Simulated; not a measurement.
# Sc2O4Cu2, r2SCAN +U: a self-consistent calculation at fixed positions

Program: an electronic-structure code (development build), plane waves with its own PAW datasets. The cell matches entry 1539824 of the Crystallography Open Database, at 1.021 times its volume per atom.

## Input

Lengths are in Å, energies in eV and positions fractional. Keys for the starting density, mixing and convergence are left out.

```yaml
crystal:
  lattice:
    - [0.0, 1.8693807, 11.4719513]
    - [-1.61893971, -0.93470042, 11.4719513]
    - [1.61893971, -0.93470042, 11.4719513]
  atoms:
    - { symbol: Sc, position: [0.25, 0.25, 0.25] }
    - { symbol: Sc, position: [0.75, 0.75, 0.75] }
    - { symbol: O, position: [0.0526, 0.0526, 0.0526] }
    - { symbol: O, position: [0.5526, 0.5526, 0.5526] }
    - { symbol: O, position: [0.4474, 0.4474, 0.4474] }
    - { symbol: O, position: [0.9474, 0.9474, 0.9474] }
    - { symbol: Cu, position: [0.0, 0.0, 0.0] }
    - { symbol: Cu, position: [0.5, 0.5, 0.5] }
kpoints:
  mp_grid: { grid: [6, 6, 6], shift: [0.5, 0.5, 0.5] }
magnetization:
  spin_polarized: true
scf:
  occupations: { method: cold, width: 0.1459 }
hamiltonian:
  pseudopotentials: { kind: paw }
  xc: r2scan
  hubbard:
    projectors: all-electron-ortho-atomic
    sites: [{ species: Cu, l: d, u_eff: 1.52 }]
basis:
  ecutwfc: 500
```

## Result

- Free energy: -19827.8303 eV per cell, -2478.4788 eV per atom (its zero depends on the PAW datasets)
- Energy extrapolated to zero smearing: -19827.8303 eV per cell
- Valence electrons: 84
- k-points at the start of the run: 28
- Spin: collinear, with every site's spin moment under 0.01 μB

Electrons near each atom are the smooth valence density's integral over a sphere (radii in Å: Sc 1.40, O 0.95, Cu 1.40). The spheres may overlap, only waves up to 11 Å⁻¹ are summed, and the values aren't ionic charges.

| Atom | Electrons |
|---|---|
| Sc 1 | 9.77 |
| Sc 2 | 9.77 |
| O 3 | 5.80 |
| O 4 | 5.80 |
| O 5 | 5.80 |
| O 6 | 5.80 |
| Cu 7 | 19.11 |
| Cu 8 | 19.11 |

Long-wave Fourier components of the smooth valence density, as its integral over the cell times exp(-iG·r), in electrons:

| h k l | d, Å | Re | Im |
|---|---|---|---|
| 2 2 2 | 5.736 | 7.87 | 0.00 |
| 4 4 4 | 2.868 | 28.9 | 0.00 |
| 1 0 1 | 2.768 | 29.9 | 0.00 |
| 1 1 0 | 2.768 | 29.9 | 0.00 |
| 0 1 1 | 2.768 | 29.9 | 0.00 |
| 1 1 2 | 2.666 | 42.8 | 0.00 |
| 1 2 1 | 2.666 | 42.8 | 0.00 |
| 2 1 1 | 2.666 | 42.8 | 0.00 |
| 2 3 3 | 2.349 | 22.5 | 0.00 |
| 3 2 3 | 2.349 | 22.5 | 0.00 |
| 3 3 2 | 2.349 | 22.5 | 0.00 |
| 3 3 4 | 2.174 | 1.79 | 0.00 |
| 3 4 3 | 2.174 | 1.79 | 0.00 |
| 4 3 3 | 2.174 | 1.79 | 0.00 |

This state isn't known to be the ground state.
